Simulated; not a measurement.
# O3VCu, r2SCAN +U: a self-consistent calculation at fixed positions

Program: an electronic-structure code (development build), plane waves with its own PAW datasets. The cell matches entry 1526340 of the Crystallography Open Database, at 1.035 times its volume per atom.

## Input

Lengths are in Å, energies in eV and positions fractional. Keys for the starting density, mixing and convergence are left out.

```yaml
crystal:
  lattice:
    - [5.02202244, 0.0, 0.0]
    - [2.4016002, 4.9087877, 0.0]
    - [-2.43409171, 1.15995305, 4.1776781]
  atoms:
    - { symbol: O, position: [0.3546, 0.2248, 0.9717] }
    - { symbol: V, position: [0.2087, 0.9368, 0.852] }
    - { symbol: O, position: [0.0112, 0.7636, 0.5628] }
    - { symbol: O, position: [0.2734, 0.7679, 0.2073] }
    - { symbol: Cu, position: [0.2214, 0.429, 0.3612] }
kpoints:
  mp_grid: { grid: [5, 4, 4], shift: [0.0, 0.5, 0.5] }
magnetization:
  spin_polarized: true
scf:
  occupations: { method: fermi_dirac }
hamiltonian:
  pseudopotentials: { kind: paw }
  xc: r2scan
  hubbard:
    projectors: all-electron-ortho-atomic
    sites:
      - { species: Cu, l: d, u_eff: 3.88 }
      - { species: V, l: d, u_eff: 5.19 }
basis:
  ecutwfc: 500
```

## Result

- Free energy: -11244.0348 eV per cell, -2248.8070 eV per atom (its zero depends on the PAW datasets)
- Energy extrapolated to zero smearing: -11244.0062 eV per cell
- Valence electrons: 50
- k-points at the start of the run: 40
- Spin: collinear
- Total spin moment of the cell: about 0.0 μB

Electrons near each atom are the smooth valence density's integral over a sphere (radii in Å: O 0.95, V 1.40, Cu 1.40). The spheres may overlap, only waves up to 11 Å⁻¹ are summed, and the values aren't ionic charges. The spin moments are the program's own, from other spheres that don't overlap.

| Atom | Electrons | Spin moment, μB |
|---|---|---|
| O 1 | 5.40 | -0.70 |
| V 2 | 12.60 | 1.39 |
| O 3 | 5.52 | -0.58 |
| O 4 | 5.55 | -0.50 |
| Cu 5 | 17.91 | -0.24 |

Long-wave Fourier components of the smooth valence density, as the integral over the cell of the density times exp(-iG·r), in electrons:

| h k l | d, Å | Re | Im |
|---|---|---|---|
| 0 1 0 | 4.730 | -3.71 | 2.32 |
| 0 0 1 | 4.178 | -2.82 | -6.77 |
| 1 0 -1 | 4.138 | 0.27 | -2.55 |
| 1 1 0 | 4.137 | -2.22 | 11.8 |
| 1 0 0 | 3.790 | 6.42 | -33.9 |
| 1 1 -1 | 3.668 | -6.36 | -21.4 |
| 0 1 1 | 3.654 | 10.4 | 15.5 |
| 0 1 -1 | 2.783 | 16.9 | -16.4 |
| 1 -1 -1 | 2.753 | -20.1 | -13.3 |
| 1 2 0 | 2.705 | 17.6 | -1.56 |
| 1 1 1 | 2.523 | 14.9 | -6.86 |
| 2 1 -1 | 2.510 | -13.3 | -4.36 |
| 1 0 -2 | 2.486 | -18.3 | 3.64 |
| 1 -1 0 | 2.424 | 1.45 | -0.60 |

This state isn't known to be the ground state.
